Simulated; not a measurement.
# S8Ge4Tl2Ta2, r2SCAN: a self-consistent calculation at fixed positions

Program: an electronic-structure code (development build), plane waves with its own PAW datasets. The cell is a known structure type with other elements put in, at an estimated volume. It was generated, and needn't be a real material.

## Input

Lengths are in Å, energies in eV and positions fractional. Keys for the starting density, mixing and convergence are left out.

```yaml
crystal:
  lattice:
    - [5.609681, 0.0, 0.0]
    - [2.804841, -9.187973, 0.0]
    - [0.0, 0.0, -7.502936]
  atoms:
    - { symbol: S, position: [0.862, 0.78, 0.0018] }
    - { symbol: S, position: [0.862, 0.78, 0.4982] }
    - { symbol: S, position: [0.642, 0.22, 0.9982] }
    - { symbol: S, position: [0.642, 0.22, 0.5018] }
    - { symbol: S, position: [0.458, 0.588, 0.75] }
    - { symbol: S, position: [0.046, 0.412, 0.25] }
    - { symbol: S, position: [0.269, 0.992, 0.75] }
    - { symbol: S, position: [0.261, 0.008, 0.25] }
    - { symbol: Ge, position: [0.1096, 0.7828, 0.75] }
    - { symbol: Ge, position: [0.8924, 0.2172, 0.25] }
    - { symbol: Ge, position: [0.534, 0.0, 0.0] }
    - { symbol: Ge, position: [0.534, 0.0, 0.5] }
    - { symbol: Tl, position: [0.0762, 0.3636, 0.75] }
    - { symbol: Tl, position: [0.4398, 0.6364, 0.25] }
    - { symbol: Ta, position: [0.6124, 0.7732, 0.75] }
    - { symbol: Ta, position: [0.3856, 0.2268, 0.25] }
kpoints:
  mp_grid: { grid: [4, 2, 3], shift: [0.5, 0.5, 0.0] }
magnetization:
  spin_polarized: false
scf:
  occupations: { method: fermi_dirac }
  lower_state_search: "off"
hamiltonian:
  pseudopotentials: { kind: paw }
  xc: r2scan
basis:
  ecutwfc: 500
```

## Result

- Free energy: -67260.8444 eV per cell, -4203.8028 eV per atom (its zero depends on the PAW datasets)
- Energy extrapolated to zero smearing: -67260.6418 eV per cell
- Valence electrons: 156
- k-points at the start of the run: 8
- Spin: not polarised

Electrons near each atom are the smooth valence density's integral over a sphere (radii in Å: S 1.32, Ge 1.40, Tl 1.40, Ta 1.40). The spheres may overlap, only waves up to 11 Å⁻¹ are summed, and the values aren't ionic charges.

| Atom | Electrons |
|---|---|
| S 1 | 5.47 |
| S 2 | 5.47 |
| S 3 | 5.47 |
| S 4 | 5.47 |
| S 5 | 5.54 |
| S 6 | 5.53 |
| S 7 | 5.50 |
| S 8 | 5.50 |
| Ge 9 | 13.24 |
| Ge 10 | 13.23 |
| Ge 11 | 13.18 |
| Ge 12 | 13.18 |
| Tl 13 | 11.11 |
| Tl 14 | 11.11 |
| Ta 15 | 11.65 |
| Ta 16 | 11.65 |

Long-wave Fourier components of the smooth valence density, as its integral over the cell times exp(-iG·r), in electrons:

| h k l | d, Å | Re | Im |
|---|---|---|---|
| 0 1 0 | 9.188 | 25.6 | 0.00 |
| 0 1 1 | 5.811 | -34.3 | 0.00 |
| 0 1 -1 | 5.811 | 34.3 | 0.00 |
| 1 0 0 | 5.365 | -21.5 | -1.06 |
| 1 1 0 | 5.365 | -21.4 | -1.06 |
| 0 2 0 | 4.594 | -22.2 | 0.00 |
| 1 1 1 | 4.364 | -3.18 | -8.55 |
| 1 1 -1 | 4.364 | 3.18 | 8.55 |
| 1 0 1 | 4.364 | 3.18 | 8.55 |
| 1 0 -1 | 4.364 | -3.18 | -8.55 |
| 1 2 0 | 4.137 | -22.5 | 12.6 |
| 1 -1 0 | 4.137 | -22.5 | 12.6 |
| 0 2 1 | 3.918 | -24.8 | 0.00 |
| 0 2 -1 | 3.918 | 24.8 | 0.00 |

This state isn't known to be the ground state.
